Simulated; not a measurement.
# GaO2Cu, a composed functional: a self-consistent calculation at fixed positions

Program: an electronic-structure code (development build), plane waves with its own PAW datasets. The cell is strained, with displaced atoms. It was generated, and needn't be a real material.

## Input

Lengths are in Å, energies in eV and positions fractional. Keys for the starting density, mixing and convergence are left out.

```yaml
crystal:
  lattice:
    - [0.743197, -1.366656, -2.656523]
    - [-0.052397, 1.613912, -2.695851]
    - [5.43038, 1.365595, 2.776488]
  atoms:
    - { symbol: Ga, position: [0.515952, 0.506012, 0.491741] }
    - { symbol: O, position: [0.15379, 0.077666, 0.343748] }
    - { symbol: O, position: [0.880383, 0.853734, 0.661876] }
    - { symbol: Cu, position: [0.986544, 0.019784, 0.003901], spin: 1.0 }
kpoints:
  mp_grid: { grid: [4, 4, 2], shift: [0, 0, 0] }
magnetization:
  spin_polarized: true
scf:
  occupations: { method: fermi_dirac, width: 0.0491 }
hamiltonian:
  pseudopotentials: { kind: paw }
  xc:
    exchange: hjs_pbesol
    correlation: pbesol
    exx: { coeff: 0.233, omega: 0.201 }
basis:
  ecutwfc: 420
```

## Result

The hybrid ran on the mesh above. Its free energy and density were then corrected to a 7×7×3 mesh, by adding the change that a PBEsol run showed between the two meshes.

- Free energy: -11476.7272 eV per cell, -2869.1818 eV per atom (its zero depends on the PAW datasets)
- Valence electrons: 44
- k-points at the start of the run: 20
- Spin: collinear, with every site's spin moment under 0.01 μB

Electrons near each atom are the smooth valence density's integral over a sphere (radii in Å: Ga 1.40, O 0.95, Cu 1.40). The spheres may overlap, only waves up to 11 Å⁻¹ are summed, and the values aren't ionic charges.

| Atom | Electrons |
|---|---|
| Ga 1 | 12.77 |
| O 2 | 5.75 |
| O 3 | 5.72 |
| Cu 4 | 18.37 |

Long-wave Fourier components of the smooth valence density, as the integral over the cell of the density times exp(-iG·r), in electrons:

| h k l | d, Å | Re | Im |
|---|---|---|---|
| 0 0 1 | 5.923 | -0.02 | -0.88 |
| 0 0 2 | 2.962 | 19.7 | 0.32 |
| 1 1 -1 | 2.681 | 12.4 | 2.27 |
| 0 1 0 | 2.664 | 11.4 | -0.03 |
| 1 0 0 | 2.620 | 10.6 | 1.41 |
| 0 1 -1 | 2.607 | 22.9 | -1.83 |
| 1 1 0 | 2.560 | 21.7 | -1.65 |
| 1 0 -1 | 2.545 | 23.7 | 0.01 |
| 1 1 -2 | 2.340 | 13.8 | -2.72 |
| 0 1 1 | 2.284 | 13.5 | -3.12 |
| 1 0 1 | 2.271 | 13.3 | 1.25 |
| 0 1 -2 | 2.180 | -1.09 | -1.37 |
| 1 0 -2 | 2.131 | -1.52 | 3.56 |
| 1 1 1 | 2.117 | -0.78 | -0.65 |

This state isn't known to be the ground state.
